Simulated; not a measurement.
# Cs2CrP4S14, a composed functional: a self-consistent calculation at fixed positions

Program: an electronic-structure code (development build), plane waves with its own PAW datasets. The cell is a crystal's, with a point defect. It was generated, and needn't be a real material.

## Input

Lengths are in Å, energies in eV and positions fractional. Keys for the starting density, mixing and convergence are left out.

```yaml
crystal:
  lattice:
    - [3.503207, 4.89519, 6.865336]
    - [4.35016, -4.863104, 0.011969]
    - [5.274648, 4.900759, -6.839036]
  atoms:
    - { symbol: Cs, position: [0.452922, 0.100937, 0.445028] }
    - { symbol: Cs, position: [0.948546, 0.102142, 0.950555] }
    - { symbol: Cr, position: [0.992991, 0.51463, 0.490367], spin: 3.0 }
    - { symbol: P, position: [0.179891, 0.661362, 0.754432] }
    - { symbol: P, position: [0.679702, 0.669699, 0.261006] }
    - { symbol: P, position: [0.457446, 0.057468, 0.885583] }
    - { symbol: P, position: [0.959623, 0.060677, 0.383708] }
    - { symbol: S, position: [0.45444, 0.638084, 0.215157] }
    - { symbol: S, position: [0.955896, 0.644486, 0.720939] }
    - { symbol: S, position: [0.061884, 0.321408, 0.292861] }
    - { symbol: S, position: [0.562248, 0.31869, 0.798573] }
    - { symbol: S, position: [0.254164, 0.522626, 0.587802] }
    - { symbol: S, position: [0.75556, 0.511987, 0.08626] }
    - { symbol: S, position: [0.407707, 0.160013, 0.063272] }
    - { symbol: S, position: [0.901708, 0.15399, 0.577408] }
    - { symbol: S, position: [0.230322, 0.551494, 0.945347] }
    - { symbol: S, position: [0.732037, 0.553589, 0.441207] }
    - { symbol: S, position: [0.085122, 0.830493, 0.369713] }
    - { symbol: S, position: [0.585575, 0.822101, 0.86634] }
    - { symbol: S, position: [0.256874, 0.994338, 0.753792] }
    - { symbol: S, position: [0.757625, 0.996721, 0.254033] }
kpoints:
  mp_grid: { grid: [2, 3, 2], shift: [0.5, 0.0, 0.0] }
magnetization:
  spin_polarized: true
scf:
  occupations: { method: fermi_dirac, width: 0.0731 }
hamiltonian:
  pseudopotentials: { kind: paw }
  xc:
    exchange: { pbe: { weight: 1.0, kappa: 0.803, mu: 0.1839 } }
    correlation: pbesol
total_charge: -2
basis:
  ecutwfc: 420
```

## Result

- Free energy: -30237.4808 eV per cell, -1439.8800 eV per atom (its zero depends on the PAW datasets)
- Energy extrapolated to zero smearing: -30237.4281 eV per cell
- Valence electrons: 138
- k-points at the start of the run: 6
- Spin: collinear
- Total spin moment of the cell: about 2.4 μB

Electrons near each atom are the smooth valence density's integral over a sphere (radii in Å: Cs 1.40, Cr 1.40, P 1.39, S 1.32). The spheres may overlap, only waves up to 11 Å⁻¹ are summed, and the values aren't ionic charges. The spin moments are the program's own, from other spheres that don't overlap.

| Atom | Electrons | Spin moment, μB |
|---|---|---|
| Cs 1 | 6.70 | 0.00 |
| Cs 2 | 6.70 | 0.00 |
| Cr 3 | 13.21 | 2.72 |
| P 4 | 5.38 | 0.01 |
| P 5 | 5.32 | 0.01 |
| P 6 | 5.52 | 0.00 |
| P 7 | 5.37 | 0.01 |
| S 8 | 5.33 | -0.02 |
| S 9 | 5.45 | -0.02 |
| S 10 | 5.42 | -0.01 |
| S 11 | 5.33 | -0.09 |
| S 12 | 5.42 | -0.02 |
| S 13 | 5.21 | -0.07 |
| S 14 | 5.44 | -0.03 |
| S 15 | 5.34 | -0.02 |
| S 16 | 5.32 | -0.01 |
| S 17 | 5.50 | -0.02 |
| S 18 | 5.48 | -0.01 |
| S 19 | 5.31 | -0.07 |
| S 20 | 5.45 | 0.01 |
| S 21 | 5.45 | 0.01 |

Long-wave Fourier components of the smooth valence density, as its integral over the cell times exp(-iG·r), in electrons:

| h k l | d, Å | Re | Im |
|---|---|---|---|
| 0 0 1 | 9.916 | -12.5 | -0.61 |
| 1 0 0 | 9.025 | 12.9 | 0.87 |
| 1 0 -1 | 6.855 | -36.2 | 0.11 |
| 1 0 1 | 6.508 | -9.20 | -1.32 |
| 0 1 0 | 6.457 | -8.43 | 0.84 |
| 1 -1 0 | 5.648 | -12.4 | -1.49 |
| 0 1 -1 | 5.467 | 11.7 | -2.72 |
| 0 1 1 | 5.356 | 11.3 | -0.92 |
| 0 0 2 | 4.958 | 6.40 | 17.1 |
| 1 -1 -1 | 4.936 | 5.55 | 16.3 |
| 1 1 0 | 4.928 | -11.3 | 0.93 |
| 1 -1 1 | 4.880 | 18.0 | -7.73 |
| 2 0 0 | 4.513 | 16.8 | 3.70 |
| 1 1 -1 | 4.495 | 17.3 | -3.60 |

This state isn't known to be the ground state.
